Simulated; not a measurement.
# Cs2Cl6Re, r2SCAN: a self-consistent calculation at fixed positions

Program: an electronic-structure code (development build), plane waves with its own PAW datasets. The cell is a slab in vacuum. It was generated, and needn't be a real material.

## Input

Lengths are in Å, energies in eV and positions fractional. Keys for the starting density, mixing and convergence are left out.

```yaml
crystal:
  lattice:
    - [7.029064, 0.0, 0.0]
    - [3.491151, 6.254252, 0.0]
    - [0.0, 0.0, 21.56923015]
  atoms:
    - { symbol: Cs, position: [0.372757, 0.367599, 0.45930996] }
    - { symbol: Cs, position: [0.026669, 0.040936, 0.59848145] }
    - { symbol: Cl, position: [0.880956, 0.351937, 0.45759387] }
    - { symbol: Cl, position: [0.335641, 0.880795, 0.45284276] }
    - { symbol: Cl, position: [0.536909, 0.045993, 0.602048] }
    - { symbol: Cl, position: [0.047082, 0.525081, 0.6059201] }
    - { symbol: Cl, position: [0.506941, 0.509527, 0.59742441] }
    - { symbol: Cl, position: [0.893545, 0.889489, 0.46111078] }
    - { symbol: Re, position: [0.043782, 0.038085, 0.3940799] }
kpoints:
  mp_grid: { grid: [3, 3, 1], shift: [0.0, 0.0, 0.0] }
magnetization:
  spin_polarized: false
scf:
  occupations: { method: fermi_dirac }
  lower_state_search: "off"
hamiltonian:
  pseudopotentials: { kind: paw }
  xc: r2scan
efield:
  axis: 3
  dipole_correction: true
  amplitude: -0.285
basis:
  ecutwfc: 500
```

## Result

- Free energy: -28758.3095 eV per cell, -3195.3677 eV per atom (its zero depends on the PAW datasets)
- Energy extrapolated to zero smearing: -28758.0654 eV per cell
- Valence electrons: 75
- k-points at the start of the run: 5
- Spin: not polarised

Electrons near each atom are the smooth valence density's integral over a sphere (radii in Å: Cs 1.40, Cl 1.28, Re 1.40). The spheres may overlap, only waves up to 11 Å⁻¹ are summed, and the values aren't ionic charges.

| Atom | Electrons |
|---|---|
| Cs 1 | 6.68 |
| Cs 2 | 6.68 |
| Cl 3 | 6.19 |
| Cl 4 | 6.30 |
| Cl 5 | 6.03 |
| Cl 6 | 6.01 |
| Cl 7 | 6.02 |
| Cl 8 | 6.22 |
| Re 9 | 13.53 |

Long-wave Fourier components of the smooth valence density, as its integral over the cell times exp(-iG·r), in electrons:

| h k l | d, Å | Re | Im |
|---|---|---|---|
| 0 0 1 | 21.569 | -63.9 | 0.93 |
| 0 0 2 | 10.785 | 36.0 | 0.74 |
| 0 0 3 | 7.190 | -4.27 | -5.81 |
| 0 1 0 | 6.254 | 13.4 | -6.84 |
| 1 0 0 | 6.138 | 13.9 | -6.62 |
| 1 1 0 | 6.118 | 14.9 | -3.24 |
| 0 1 1 | 6.007 | -11.6 | -2.20 |
| 0 1 -1 | 6.007 | -9.70 | 13.6 |
| 1 0 1 | 5.903 | -13.0 | -1.99 |
| 1 0 -1 | 5.903 | -8.99 | 12.8 |
| 1 1 1 | 5.886 | -17.9 | -4.66 |
| 1 1 -1 | 5.886 | -6.80 | 9.45 |
| 0 1 2 | 5.410 | 5.38 | 9.23 |
| 0 1 -2 | 5.410 | 2.31 | -15.0 |

This state isn't known to be the ground state.
